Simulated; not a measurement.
# Cu4Zn2Si2S8, PBE: a self-consistent calculation at fixed positions

Program: an electronic-structure code (development build), plane waves with its own PAW datasets. The cell is strained, with displaced atoms. It was generated, and needn't be a real material.

## Input

Lengths are in Å, energies in eV and positions fractional. Keys for the starting density, mixing and convergence are left out.

```yaml
crystal:
  lattice:
    - [7.65699, -0.021972, -0.028861]
    - [-0.018908, 6.459642, 0.088909]
    - [-0.023824, 0.085287, 6.069846]
  atoms:
    - { symbol: Cu, position: [0.214421, 0.210695, 0.359019] }
    - { symbol: Cu, position: [0.227693, 0.799327, 0.842434] }
    - { symbol: Cu, position: [0.764245, 0.168459, 0.352699] }
    - { symbol: Cu, position: [0.722219, 0.858132, 0.78964] }
    - { symbol: Zn, position: [0.972869, 0.380072, 0.884161] }
    - { symbol: Zn, position: [0.488229, 0.667654, 0.257441] }
    - { symbol: Si, position: [0.012163, 0.682116, 0.361053] }
    - { symbol: Si, position: [0.490872, 0.322827, 0.791241] }
    - { symbol: S, position: [0.9847, 0.400137, 0.440761] }
    - { symbol: S, position: [0.49094, 0.649112, 0.934717] }
    - { symbol: S, position: [0.961354, 0.670787, 0.003051] }
    - { symbol: S, position: [0.51655, 0.351391, 0.4998] }
    - { symbol: S, position: [0.251893, 0.155787, 0.959474] }
    - { symbol: S, position: [0.236446, 0.840786, 0.449139] }
    - { symbol: S, position: [0.726938, 0.186428, 0.970629] }
    - { symbol: S, position: [0.81401, 0.837654, 0.442414] }
kpoints:
  mp_grid: { grid: [3, 3, 3], shift: [0.0, 0.0, 0.0] }
magnetization:
  spin_polarized: false
scf:
  occupations: { method: fermi_dirac, width: 0.0314 }
  lower_state_search: "off"
hamiltonian:
  pseudopotentials: { kind: paw }
  xc: pbe
basis:
  ecutwfc: 420
```

## Result

- Free energy: -41630.1548 eV per cell, -2601.8847 eV per atom (its zero depends on the PAW datasets)
- Energy extrapolated to zero smearing: -41630.1548 eV per cell
- Valence electrons: 156
- k-points at the start of the run: 14
- Spin: not polarised

Electrons near each atom are the smooth valence density's integral over a sphere (radii in Å: Cu 1.40, Zn 1.40, Si 1.40, S 1.32). The spheres may overlap, only waves up to 11 Å⁻¹ are summed, and the values aren't ionic charges.

| Atom | Electrons |
|---|---|
| Cu 1 | 18.47 |
| Cu 2 | 18.57 |
| Cu 3 | 18.67 |
| Cu 4 | 18.55 |
| Zn 5 | 11.52 |
| Zn 6 | 11.48 |
| Si 7 | 4.93 |
| Si 8 | 4.18 |
| S 9 | 5.78 |
| S 10 | 5.71 |
| S 11 | 5.67 |
| S 12 | 5.78 |
| S 13 | 5.31 |
| S 14 | 5.51 |
| S 15 | 5.46 |
| S 16 | 5.76 |

Long-wave Fourier components of the smooth valence density, as its integral over the cell times exp(-iG·r), in electrons:

| h k l | d, Å | Re | Im |
|---|---|---|---|
| 1 0 0 | 7.657 | 6.55 | 2.47 |
| 0 1 0 | 6.458 | 11.5 | 1.31 |
| 0 0 1 | 6.068 | -0.98 | 0.06 |
| 1 -1 0 | 4.950 | -5.32 | 19.7 |
| 1 1 0 | 4.923 | 2.73 | -5.92 |
| 1 0 -1 | 4.773 | 3.72 | -6.52 |
| 1 0 1 | 4.738 | -1.67 | 0.48 |
| 0 1 1 | 4.485 | -37.6 | 26.5 |
| 0 1 -1 | 4.362 | 25.7 | 17.9 |
| 1 -1 -1 | 3.886 | -17.7 | 9.02 |
| 1 1 1 | 3.854 | -7.40 | -13.7 |
| 2 0 0 | 3.828 | -38.3 | -6.35 |
| 1 1 -1 | 3.793 | 7.95 | 0.90 |
| 1 -1 1 | 3.787 | -6.50 | -10.6 |

This state isn't known to be the ground state.
